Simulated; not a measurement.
# RhTiHg2, revPBE: a self-consistent calculation at fixed positions

Program: an electronic-structure code (development build), plane waves with its own PAW datasets. The cell is a known structure type with other elements put in, at an estimated volume. It was generated, and needn't be a real material.

## Input

Lengths are in Å, energies in eV and positions fractional. Keys for the starting density, mixing and convergence are left out.

```yaml
crystal:
  lattice:
    - [3.849305, 0.0, 0.0]
    - [-1.924653, 3.3336, 0.0]
    - [-1.924653, 1.1112, 6.075618]
  atoms:
    - { symbol: Rh, position: [0.0, 0.0, 0.0] }
    - { symbol: Ti, position: [0.5, 0.5, 0.5] }
    - { symbol: Hg, position: [0.25, 0.75, 0.75] }
    - { symbol: Hg, position: [0.75, 0.25, 0.25] }
kpoints:
  mp_grid: { grid: [6, 6, 3], shift: [0.5, 0.5, 0.5] }
magnetization:
  spin_polarized: false
scf:
  occupations: { method: fermi_dirac }
  lower_state_search: "off"
hamiltonian:
  pseudopotentials: { kind: paw }
  xc: revpbe
basis:
  ecutwfc: 420
```

## Result

- Free energy: -36556.9331 eV per cell, -9139.2333 eV per atom (its zero depends on the PAW datasets)
- Energy extrapolated to zero smearing: -36556.8637 eV per cell
- Valence electrons: 69
- k-points at the start of the run: 33
- Spin: not polarised

Electrons near each atom are the smooth valence density's integral over a sphere (radii in Å: Rh 1.40, Ti 1.40, Hg 1.40). The spheres may overlap, only waves up to 11 Å⁻¹ are summed, and the values aren't ionic charges.

| Atom | Electrons |
|---|---|
| Rh 1 | 16.19 |
| Ti 2 | 10.78 |
| Hg 3 | 18.84 |
| Hg 4 | 18.84 |

Long-wave Fourier components of the smooth valence density, as its integral over the cell times exp(-iG·r), in electrons:

| h k l | d, Å | Re | Im |
|---|---|---|---|
| 0 0 1 | 6.076 | 4.74 | 0.00 |
| 0 1 0 | 3.279 | 3.83 | 0.00 |
| 1 -1 -1 | 3.279 | 3.83 | 0.00 |
| 1 0 0 | 3.279 | 3.83 | 0.00 |
| 0 1 1 | 3.131 | -7.26 | 0.00 |
| 1 -1 0 | 3.131 | -7.27 | 0.00 |
| 1 0 -1 | 3.131 | -7.26 | 0.00 |
| 0 0 2 | 3.038 | -7.03 | 0.00 |
| 0 1 -1 | 2.691 | 38.8 | 0.00 |
| 1 -1 -2 | 2.691 | 38.8 | 0.00 |
| 1 0 1 | 2.691 | 38.8 | 0.00 |
| 0 1 2 | 2.460 | 2.82 | 0.00 |
| 1 0 -2 | 2.460 | 2.82 | 0.00 |
| 1 -1 1 | 2.460 | 2.82 | 0.00 |

This state isn't known to be the ground state.
